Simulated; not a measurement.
# SrTe2, PBE: a self-consistent calculation at fixed positions

Program: an electronic-structure code (development build), plane waves with its own PAW datasets. The cell is a known structure type with other elements put in, then strained and with its atoms displaced. It was generated, and needn't be a real material.

## Input

Lengths are in Å, energies in eV and positions fractional. Keys for the starting density, mixing and convergence are left out.

```yaml
crystal:
  lattice:
    - [-0.060409, 3.487488, 3.543261]
    - [3.539603, -0.02938, 3.512232]
    - [3.635996, 3.552852, -0.125773]
  atoms:
    - { symbol: Sr, position: [0.024072, 0.969746, 0.017912] }
    - { symbol: Te, position: [0.140518, 0.210155, 0.343444] }
    - { symbol: Te, position: [0.740557, 0.80144, 0.676204] }
kpoints:
  mp_grid: { grid: [4, 5, 4], shift: [0.5, 0.5, 0.0] }
magnetization:
  spin_polarized: false
scf:
  occupations: { method: fermi_dirac }
  lower_state_search: "off"
hamiltonian:
  pseudopotentials: { kind: paw }
  xc: pbe
basis:
  ecutwfc: 420
```

## Result

- Free energy: -17504.7551 eV per cell, -5834.9184 eV per atom (its zero depends on the PAW datasets)
- Energy extrapolated to zero smearing: -17504.7152 eV per cell
- Valence electrons: 42
- k-points at the start of the run: 40
- Spin: not polarised

Electrons near each atom are the smooth valence density's integral over a sphere (radii in Å: Sr 1.40, Te 1.40). The spheres may overlap, only waves up to 11 Å⁻¹ are summed, and the values aren't ionic charges.

| Atom | Electrons |
|---|---|
| Sr 1 | 8.31 |
| Te 2 | 14.24 |
| Te 3 | 14.22 |

Long-wave Fourier components of the smooth valence density, as its integral over the cell times exp(-iG·r), in electrons:

| h k l | d, Å | Re | Im |
|---|---|---|---|
| 0 0 1 | 4.244 | -5.57 | 0.01 |
| 1 0 0 | 4.141 | 13.1 | 1.68 |
| 0 1 0 | 4.097 | 12.8 | 0.96 |
| 1 1 1 | 4.051 | 4.47 | -0.97 |
| 0 1 1 | 3.615 | -15.3 | 2.51 |
| 1 1 0 | 3.587 | -11.3 | -5.73 |
| 1 0 1 | 3.534 | -14.5 | -7.89 |
| 1 0 -1 | 2.603 | 13.7 | 4.50 |
| 0 1 -1 | 2.551 | 14.6 | 1.39 |
| 1 1 2 | 2.539 | 17.5 | 2.38 |
| 1 -1 0 | 2.516 | 18.0 | 5.05 |
| 1 2 1 | 2.493 | 17.9 | 3.90 |
| 2 1 1 | 2.485 | 15.1 | 7.99 |
| 0 1 2 | 2.212 | 12.0 | -1.53 |

This state isn't known to be the ground state.
